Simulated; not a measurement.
# ErPt3, a composed functional: a self-consistent calculation at fixed positions

Program: an electronic-structure code (development build), plane waves with its own PAW datasets. The cell is a known structure type with other elements put in, then strained and with its atoms displaced. It was generated, and needn't be a real material.

## Input

Lengths are in Å, energies in eV and positions fractional. Keys for the starting density, mixing and convergence are left out.

```yaml
crystal:
  lattice:
    - [4.174378, 0.011324, -0.011187]
    - [0.011324, 4.126782, -0.010735]
    - [-0.011187, -0.010735, 4.214374]
  atoms:
    - { symbol: Er, position: [0.010824, 0.051974, 0.970648] }
    - { symbol: Pt, position: [0.990405, 0.507006, 0.470643] }
    - { symbol: Pt, position: [0.507364, 0.994443, 0.472079] }
    - { symbol: Pt, position: [0.515353, 0.437513, 0.014748] }
kpoints:
  mp_grid: { grid: [4, 4, 4], shift: [0.0, 0.5, 0.5] }
magnetization:
  spin_polarized: false
scf:
  occupations: { method: methfessel_paxton, width: 0.0104 }
  lower_state_search: "off"
hamiltonian:
  pseudopotentials: { kind: paw }
  xc: { exchange: { pbe: 0.1, rpbe: 0.9 }, correlation: vwn5 }
basis:
  ecutwfc: 420
```

## Result

- Free energy: -50061.2780 eV per cell, -12515.3195 eV per atom (its zero depends on the PAW datasets)
- Energy extrapolated to zero smearing: -50061.2780 eV per cell
- Valence electrons: 76
- k-points at the start of the run: 32
- Spin: not polarised

Electrons near each atom are the smooth valence density's integral over a sphere (radii in Å: Er 1.40, Pt 1.40). The spheres may overlap, only waves up to 11 Å⁻¹ are summed, and the values aren't ionic charges.

| Atom | Electrons |
|---|---|
| Er 1 | 20.28 |
| Pt 2 | 16.99 |
| Pt 3 | 16.98 |
| Pt 4 | 17.08 |

Long-wave Fourier components of the smooth valence density, as its integral over the cell times exp(-iG·r), in electrons:

| h k l | d, Å | Re | Im |
|---|---|---|---|
| 0 0 1 | 4.214 | 3.66 | -3.03 |
| 1 0 0 | 4.174 | 3.58 | 1.61 |
| 0 1 0 | 4.127 | 3.70 | -9.73 |
| 1 0 -1 | 2.974 | 3.00 | -4.60 |
| 1 0 1 | 2.958 | 3.96 | 2.48 |
| 0 1 -1 | 2.956 | 2.88 | -13.0 |
| 1 1 0 | 2.943 | 2.09 | -2.46 |
| 0 1 1 | 2.941 | 4.14 | -6.00 |
| 1 -1 0 | 2.927 | 2.01 | -1.58 |
| 1 1 -1 | 2.421 | 35.2 | -6.53 |
| 1 1 1 | 2.404 | 37.0 | 2.25 |
| 1 -1 -1 | 2.404 | 36.8 | -5.22 |
| 1 -1 1 | 2.404 | 34.8 | 3.81 |
| 0 0 2 | 2.107 | 30.1 | 7.51 |

This state isn't known to be the ground state.
